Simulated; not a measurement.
# Mg4Sb4Ba2, PBE: a self-consistent calculation at fixed positions

Program: an electronic-structure code (development build), plane waves with its own PAW datasets. The cell is strained, with displaced atoms. It was generated, and needn't be a real material.

## Input

Lengths are in Å, energies in eV and positions fractional. Keys for the starting density, mixing and convergence are left out.

```yaml
crystal:
  lattice:
    - [7.284279, 4.220486, 0.191332]
    - [-2.470678, 4.294245, -0.009442]
    - [0.170468, 0.079907, 8.441473]
  atoms:
    - { symbol: Mg, position: [0.174651, 0.48493, 0.62901] }
    - { symbol: Mg, position: [0.660093, 0.008423, 0.61649] }
    - { symbol: Mg, position: [0.336002, 0.984865, 0.385402] }
    - { symbol: Mg, position: [0.854266, 0.493549, 0.36863] }
    - { symbol: Sb, position: [0.163726, 0.473041, 0.268293] }
    - { symbol: Sb, position: [0.66235, 0.001192, 0.278844] }
    - { symbol: Sb, position: [0.325761, 0.008297, 0.745582] }
    - { symbol: Sb, position: [0.826384, 0.48792, 0.722361] }
    - { symbol: Ba, position: [0.002844, 0.034576, 0.000757] }
    - { symbol: Ba, position: [0.516562, 0.493543, 0.019981] }
kpoints:
  mp_grid: { grid: [2, 4, 2], shift: [0.5, 0.0, 0.5] }
magnetization:
  spin_polarized: false
scf:
  occupations: { method: fermi_dirac }
  lower_state_search: "off"
hamiltonian:
  pseudopotentials: { kind: paw }
  xc: pbe
basis:
  ecutwfc: 420
```

## Result

- Free energy: -45539.5998 eV per cell, -4553.9600 eV per atom (its zero depends on the PAW datasets)
- Energy extrapolated to zero smearing: -45539.5991 eV per cell
- Valence electrons: 120
- k-points at the start of the run: 8
- Spin: not polarised

Electrons near each atom are the smooth valence density's integral over a sphere (radii in Å: Mg 1.40, Sb 1.40, Ba 1.40). The spheres may overlap, only waves up to 11 Å⁻¹ are summed, and the values aren't ionic charges.

| Atom | Electrons |
|---|---|
| Mg 1 | 8.78 |
| Mg 2 | 8.80 |
| Mg 3 | 8.78 |
| Mg 4 | 8.83 |
| Sb 5 | 13.21 |
| Sb 6 | 13.21 |
| Sb 7 | 13.18 |
| Sb 8 | 13.17 |
| Ba 9 | 7.34 |
| Ba 10 | 7.33 |

Long-wave Fourier components of the smooth valence density, as its integral over the cell times exp(-iG·r), in electrons:

| h k l | d, Å | Re | Im |
|---|---|---|---|
| 0 0 1 | 8.435 | -16.9 | -0.95 |
| 1 0 0 | 8.412 | 0.14 | -0.38 |
| 1 0 1 | 6.095 | 1.15 | -1.31 |
| 1 0 -1 | 5.827 | -0.79 | -0.65 |
| 0 1 0 | 4.954 | 0.05 | -6.15 |
| 0 1 -1 | 4.279 | -0.76 | -1.52 |
| 1 1 0 | 4.275 | -29.0 | -3.64 |
| 0 1 1 | 4.265 | 0.29 | 0.47 |
| 1 -1 0 | 4.263 | -27.5 | 1.90 |
| 0 0 2 | 4.218 | -32.0 | 0.64 |
| 2 0 0 | 4.206 | -26.6 | -1.91 |
| 1 -1 1 | 3.845 | 44.0 | -1.12 |
| 1 1 1 | 3.843 | 41.0 | 0.11 |
| 1 0 2 | 3.840 | 0.51 | 1.47 |

This state isn't known to be the ground state.
